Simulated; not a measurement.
# Si2LuRh2, PBE: a self-consistent calculation at fixed positions

Program: an electronic-structure code (development build), plane waves with its own PAW datasets. The cell is strained, with displaced atoms. It was generated, and needn't be a real material.

## Input

Lengths are in Å, energies in eV and positions fractional. Keys for the starting density, mixing and convergence are left out.

```yaml
crystal:
  lattice:
    - [0.009467, 4.047727, 0.089495]
    - [4.088797, 0.009467, -0.040002]
    - [2.098223, 1.918767, -4.951542]
  atoms:
    - { symbol: Si, position: [0.295549, 0.304366, 0.304077] }
    - { symbol: Si, position: [0.696351, 0.624288, 0.719126] }
    - { symbol: Lu, position: [0.001499, 0.953977, 0.014553] }
    - { symbol: Rh, position: [0.730119, 0.262417, 0.531549] }
    - { symbol: Rh, position: [0.238125, 0.772489, 0.500821] }
kpoints:
  mp_grid: { grid: [5, 5, 4], shift: [0.0, 0.5, 0.5] }
magnetization:
  spin_polarized: false
scf:
  occupations: { method: fermi_dirac }
  lower_state_search: "off"
hamiltonian:
  pseudopotentials: { kind: paw }
  xc: pbe
basis:
  ecutwfc: 420
```

## Result

- Free energy: -28812.6575 eV per cell, -5762.5315 eV per atom (its zero depends on the PAW datasets)
- Energy extrapolated to zero smearing: -28812.6108 eV per cell
- Valence electrons: 67
- k-points at the start of the run: 50
- Spin: not polarised

Electrons near each atom are the smooth valence density's integral over a sphere (radii in Å: Si 1.40, Lu 1.40, Rh 1.40). The spheres may overlap, only waves up to 11 Å⁻¹ are summed, and the values aren't ionic charges.

| Atom | Electrons |
|---|---|
| Si 1 | 4.44 |
| Si 2 | 4.41 |
| Lu 3 | 22.77 |
| Rh 4 | 16.85 |
| Rh 5 | 16.96 |

Long-wave Fourier components of the smooth valence density, as its integral over the cell times exp(-iG·r), in electrons:

| h k l | d, Å | Re | Im |
|---|---|---|---|
| 0 0 1 | 4.972 | -8.31 | 1.03 |
| 0 1 1 | 3.808 | 18.1 | 3.09 |
| 1 0 0 | 3.806 | 17.6 | -0.28 |
| 0 1 0 | 3.755 | 17.3 | 4.98 |
| 1 0 1 | 3.690 | 14.2 | -1.78 |
| 1 1 1 | 2.883 | -2.52 | 5.84 |
| 1 -1 0 | 2.868 | -2.53 | -9.69 |
| 1 0 -1 | 2.621 | 19.3 | 1.88 |
| 0 1 2 | 2.600 | 13.9 | 2.74 |
| 0 1 -1 | 2.550 | 13.0 | 6.13 |
| 1 -1 -1 | 2.534 | 31.7 | 2.58 |
| 1 1 0 | 2.513 | 32.0 | 3.77 |
| 1 0 2 | 2.510 | 18.8 | -3.35 |
| 0 0 2 | 2.486 | 31.0 | -6.13 |

This state isn't known to be the ground state.
